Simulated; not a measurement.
# Ca2Ge2La, r2SCAN with spin-orbit coupling: a self-consistent calculation at fixed positions

Program: an electronic-structure code (development build), plane waves with its own PAW datasets. The cell is a known structure type with other elements put in, at an estimated volume. It was generated, and needn't be a real material.

## Input

Lengths are in Å, energies in eV and positions fractional. Keys for the starting density, mixing and convergence are left out.

```yaml
crystal:
  lattice:
    - [0.0, 4.555461, 0.0]
    - [4.555461, 0.0, 0.0]
    - [2.27773, 2.27773, -5.874817]
  atoms:
    - { symbol: Ca, position: [0.75, 0.25, 0.5] }
    - { symbol: Ca, position: [0.25, 0.75, 0.5] }
    - { symbol: Ge, position: [0.381, 0.381, 0.238] }
    - { symbol: Ge, position: [0.619, 0.619, 0.762] }
    - { symbol: La, position: [0.0, 0.0, 0.0] }
kpoints:
  mp_grid: { grid: [4, 4, 3], shift: [0.0, 0.0, 0.5] }
magnetization:
  noncollinear: true
  spin_orbit: true
scf:
  occupations: { method: fermi_dirac }
hamiltonian:
  pseudopotentials: { kind: paw_fr }
  xc: r2scan
basis:
  ecutwfc: 500
```

## Result

- Free energy: -18495.1464 eV per cell, -3699.0293 eV per atom (its zero depends on the PAW datasets)
- Energy extrapolated to zero smearing: -18495.0796 eV per cell
- Valence electrons: 59
- k-points at the start of the run: 17
- Spin: spinor wavefunctions, with every site's spin moment under 0.01 μB

Electrons near each atom are the smooth valence density's integral over a sphere (radii in Å: Ca 1.40, Ge 1.40, La 1.40). The spheres may overlap, only waves up to 11 Å⁻¹ are summed, and the values aren't ionic charges.

| Atom | Electrons |
|---|---|
| Ca 1 | 8.74 |
| Ca 2 | 8.74 |
| Ge 3 | 13.10 |
| Ge 4 | 13.10 |
| La 5 | 8.07 |

Long-wave Fourier components of the smooth valence density, as its integral over the cell times exp(-iG·r), in electrons:

| h k l | d, Å | Re | Im |
|---|---|---|---|
| 0 0 1 | 5.875 | -6.61 | 0.00 |
| 0 1 1 | 4.247 | -10.6 | 0.00 |
| 1 0 1 | 4.247 | -10.6 | 0.00 |
| 0 1 0 | 4.247 | -10.6 | 0.00 |
| 1 0 0 | 4.247 | -10.6 | 0.00 |
| 1 1 1 | 3.221 | 12.7 | 0.00 |
| 1 -1 0 | 3.221 | 12.7 | 0.00 |
| 0 1 2 | 2.970 | 16.1 | 0.00 |
| 0 1 -1 | 2.970 | 16.1 | 0.00 |
| 1 0 2 | 2.970 | 16.1 | 0.00 |
| 1 0 -1 | 2.970 | 16.1 | 0.00 |
| 0 0 2 | 2.937 | -4.43 | 0.00 |
| 1 1 0 | 2.825 | 15.6 | 0.00 |
| 1 1 2 | 2.825 | 15.6 | 0.00 |

A later search on this cell and these settings reached a state 1.7 meV per atom lower, so the state above isn't the ground state.
